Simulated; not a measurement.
# FeCo, revPBE: a self-consistent calculation at fixed positions

Program: an electronic-structure code (development build), plane waves with its own PAW datasets. The cell is a known structure type with other elements put in, at an estimated volume. It was generated, and needn't be a real material.

## Input

Lengths are in Å, energies in eV and positions fractional. Keys for the starting density, mixing and convergence are left out.

```yaml
crystal:
  lattice:
    - [2.46239904, 0.0, 0.0]
    - [0.0, 2.46239904, 0.0]
    - [0.0, 0.0, 3.48235812]
  atoms:
    - { symbol: Fe, position: [0.0, 0.0, 0.0], spin: 2.56, spin_axis: [0.20321, -0.00636, -0.97911] }
    - { symbol: Co, position: [0.5, 0.5, 0.5], spin: 1.92, spin_axis: [-0.73098, 0.15982, -0.66342] }
kpoints:
  mp_grid: { grid: [7, 7, 5], shift: [0.0, 0.0, 0.0] }
magnetization:
  noncollinear: true
  spin_orbit: false
scf:
  occupations: { method: gaussian, width: 0.0603 }
hamiltonian:
  pseudopotentials: { kind: paw }
  xc: revpbe
basis:
  ecutwfc: 420
```

## Result

The moments were held by a constraint that the input above leaves out: spin_locking {"lock_directions": true}.

- Free energy: -9613.2643 eV per cell, -4806.6322 eV per atom (its zero depends on the PAW datasets)
- Energy extrapolated to zero smearing: -9613.2611 eV per cell
- Valence electrons: 33
- k-points at the start of the run: 30
- Spin: spinor wavefunctions
- Total spin moment of the cell: about (-0.4, 0.2, -2.6) μB

Electrons near each atom are the smooth valence density's integral over a sphere (radii in Å: Fe 1.40, Co 1.39). The spheres may overlap, only waves up to 11 Å⁻¹ are summed, and the values aren't ionic charges. The spin moments are the program's own, under a smooth weight round each atom that overlaps its neighbours', so an atom can show some of a neighbour's spin and they needn't add up to the total.

| Atom | Electrons | Spin moment (x, y, z), μB |
|---|---|---|
| Fe 1 | 16.29 | 0.38, -0.01, -1.90 |
| Co 2 | 17.26 | -0.77, 0.17, -0.75 |

Long-wave Fourier components of the smooth valence density, as its integral over the cell times exp(-iG·r), in electrons:

| h k l | d, Å | Re | Im |
|---|---|---|---|
| 0 0 1 | 3.482 | -1.14 | 0.00 |
| 0 1 0 | 2.462 | -1.19 | 0.00 |
| 1 0 0 | 2.462 | -1.19 | 0.00 |
| 0 1 1 | 2.010 | 17.9 | 0.00 |
| 0 1 -1 | 2.010 | 17.9 | 0.00 |
| 1 0 1 | 2.010 | 17.9 | 0.00 |
| 1 0 -1 | 2.010 | 17.9 | 0.00 |
| 0 0 2 | 1.741 | 15.5 | 0.00 |
| 1 1 0 | 1.741 | 15.5 | 0.00 |
| 1 -1 0 | 1.741 | 15.5 | 0.00 |
| 1 1 1 | 1.557 | -1.15 | 0.00 |
| 1 1 -1 | 1.557 | -1.15 | 0.00 |
| 1 -1 1 | 1.557 | -1.15 | 0.00 |
| 1 -1 -1 | 1.557 | -1.15 | 0.00 |
